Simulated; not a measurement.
# Ru4As4Se4, PBE: a self-consistent calculation at fixed positions

Program: an electronic-structure code (development build), plane waves with its own PAW datasets. The cell is a known structure type with other elements put in, then strained and with its atoms displaced. It was generated, and needn't be a real material.

## Input

Lengths are in Å, energies in eV and positions fractional. Keys for the starting density, mixing and convergence are left out.

```yaml
crystal:
  lattice:
    - [5.941175, 0.073199, -0.149321]
    - [0.073199, 6.109274, -0.028729]
    - [-0.149321, -0.028729, 5.966513]
  atoms:
    - { symbol: Ru, position: [0.034322, 0.976352, 0.965831] }
    - { symbol: Ru, position: [0.491408, 0.99019, 0.524586] }
    - { symbol: Ru, position: [0.496547, 0.49998, 0.039735] }
    - { symbol: Ru, position: [0.031221, 0.445516, 0.481209] }
    - { symbol: As, position: [0.621188, 0.623221, 0.663235] }
    - { symbol: As, position: [0.839748, 0.347328, 0.121878] }
    - { symbol: As, position: [0.089567, 0.894428, 0.392932] }
    - { symbol: As, position: [0.346884, 0.105479, 0.897313] }
    - { symbol: Se, position: [0.389881, 0.371658, 0.391901] }
    - { symbol: Se, position: [0.210508, 0.634686, 0.794994] }
    - { symbol: Se, position: [0.890329, 0.1012, 0.652678] }
    - { symbol: Se, position: [0.630429, 0.833056, 0.105044] }
kpoints:
  mp_grid: { grid: [3, 3, 3], shift: [0.0, 0.5, 0.0] }
magnetization:
  spin_polarized: false
scf:
  occupations: { method: cold, width: 0.1453 }
  lower_state_search: "off"
hamiltonian:
  pseudopotentials: { kind: paw }
  xc: pbe
basis:
  ecutwfc: 420
```

## Result

- Free energy: -64813.1346 eV per cell, -5401.0946 eV per atom (its zero depends on the PAW datasets)
- Energy extrapolated to zero smearing: -64813.1305 eV per cell
- Valence electrons: 188
- k-points at the start of the run: 14
- Spin: not polarised

Electrons near each atom are the smooth valence density's integral over a sphere (radii in Å: Ru 1.40, As 1.40, Se 1.40). The spheres may overlap, only waves up to 11 Å⁻¹ are summed, and the values aren't ionic charges.

| Atom | Electrons |
|---|---|
| Ru 1 | 15.80 |
| Ru 2 | 15.21 |
| Ru 3 | 15.77 |
| Ru 4 | 15.35 |
| As 5 | 14.11 |
| As 6 | 14.18 |
| As 7 | 14.10 |
| As 8 | 14.54 |
| Se 9 | 15.43 |
| Se 10 | 15.32 |
| Se 11 | 15.56 |
| Se 12 | 15.25 |

Long-wave Fourier components of the smooth valence density, as the integral over the cell of the density times exp(-iG·r), in electrons:

| h k l | d, Å | Re | Im |
|---|---|---|---|
| 0 1 0 | 6.108 | 3.78 | 0.94 |
| 0 0 1 | 5.961 | -1.63 | 9.53 |
| 1 0 0 | 5.934 | -5.68 | -7.79 |
| 1 0 -1 | 4.315 | -16.5 | 3.26 |
| 1 1 0 | 4.308 | 14.2 | -8.00 |
| 0 1 -1 | 4.284 | 10.6 | -2.97 |
| 0 1 1 | 4.248 | -5.18 | 13.3 |
| 1 -1 0 | 4.206 | 13.9 | 7.81 |
| 1 0 1 | 4.104 | -0.24 | 8.70 |
| 1 1 -1 | 3.564 | 13.3 | -18.0 |
| 1 -1 -1 | 3.485 | 21.0 | -2.09 |
| 1 1 1 | 3.424 | 14.7 | -5.47 |
| 1 -1 1 | 3.390 | 6.20 | -8.63 |
| 0 2 0 | 3.054 | 34.3 | 8.81 |

This state isn't known to be the ground state.
